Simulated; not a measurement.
# SnMnCo2, r2SCANh: a self-consistent calculation at fixed positions

Program: an electronic-structure code (development build), plane waves with its own PAW datasets. The cell is strained, with displaced atoms. It was generated, and needn't be a real material.

## Input

Lengths are in Å, energies in eV and positions fractional. Keys for the starting density, mixing and convergence are left out.

```yaml
crystal:
  lattice:
    - [-0.005503, 3.040702, 3.032498]
    - [3.030155, 0.013917, 3.013079]
    - [3.057759, 3.048887, -0.013687]
  atoms:
    - { symbol: Sn, position: [0.503801, 0.506178, 0.501852] }
    - { symbol: Mn, position: [0.990498, 0.037937, 0.966621] }
    - { symbol: Co, position: [0.193499, 0.282368, 0.275771] }
    - { symbol: Co, position: [0.727415, 0.763285, 0.745812] }
kpoints:
  mp_grid: { grid: [3, 3, 3], shift: [0, 0, 0] }
magnetization:
  spin_polarized: false
scf:
  occupations: { method: fermi_dirac }
hamiltonian:
  pseudopotentials: { kind: paw }
  xc: r2scanh
basis:
  ecutwfc: 500
```

## Result

The hybrid ran on the mesh above. Its free energy and density were then corrected to a 5×5×5 mesh, by adding the change that an r2SCAN run showed between the two meshes.

- Free energy: -20198.1107 eV per cell, -5049.5277 eV per atom (its zero depends on the PAW datasets)
- Valence electrons: 63
- k-points at the start of the run: 14
- Spin: not polarised

Electrons near each atom are the smooth valence density's integral over a sphere (radii in Å: Sn 1.40, Mn 1.40, Co 1.39). The spheres may overlap, only waves up to 11 Å⁻¹ are summed, and the values aren't ionic charges.

| Atom | Electrons |
|---|---|
| Sn 1 | 12.53 |
| Mn 2 | 14.47 |
| Co 3 | 16.78 |
| Co 4 | 16.75 |

Long-wave Fourier components of the smooth valence density, as the integral over the cell of the density times exp(-iG·r), in electrons:

| h k l | d, Å | Re | Im |
|---|---|---|---|
| 0 0 1 | 3.527 | -0.70 | 2.67 |
| 1 0 0 | 3.514 | 4.95 | 1.61 |
| 1 1 1 | 3.506 | 3.46 | 1.09 |
| 0 1 0 | 3.485 | 0.21 | -2.09 |
| 0 1 1 | 3.046 | -5.89 | 4.61 |
| 1 0 1 | 3.038 | -6.71 | -2.09 |
| 1 1 0 | 3.030 | -6.79 | -5.10 |
| 1 0 -1 | 2.160 | 32.7 | 4.96 |
| 1 1 2 | 2.159 | 33.7 | 0.81 |
| 2 1 1 | 2.147 | 33.1 | 5.88 |
| 1 -1 0 | 2.143 | 31.8 | 10.1 |
| 0 1 -1 | 2.143 | 33.1 | -5.15 |
| 1 2 1 | 2.136 | 33.4 | -4.41 |
| 0 1 2 | 1.845 | 6.34 | 0.32 |

This state isn't known to be the ground state. Spin polarisation was switched off, and a magnetic state may lie much lower.
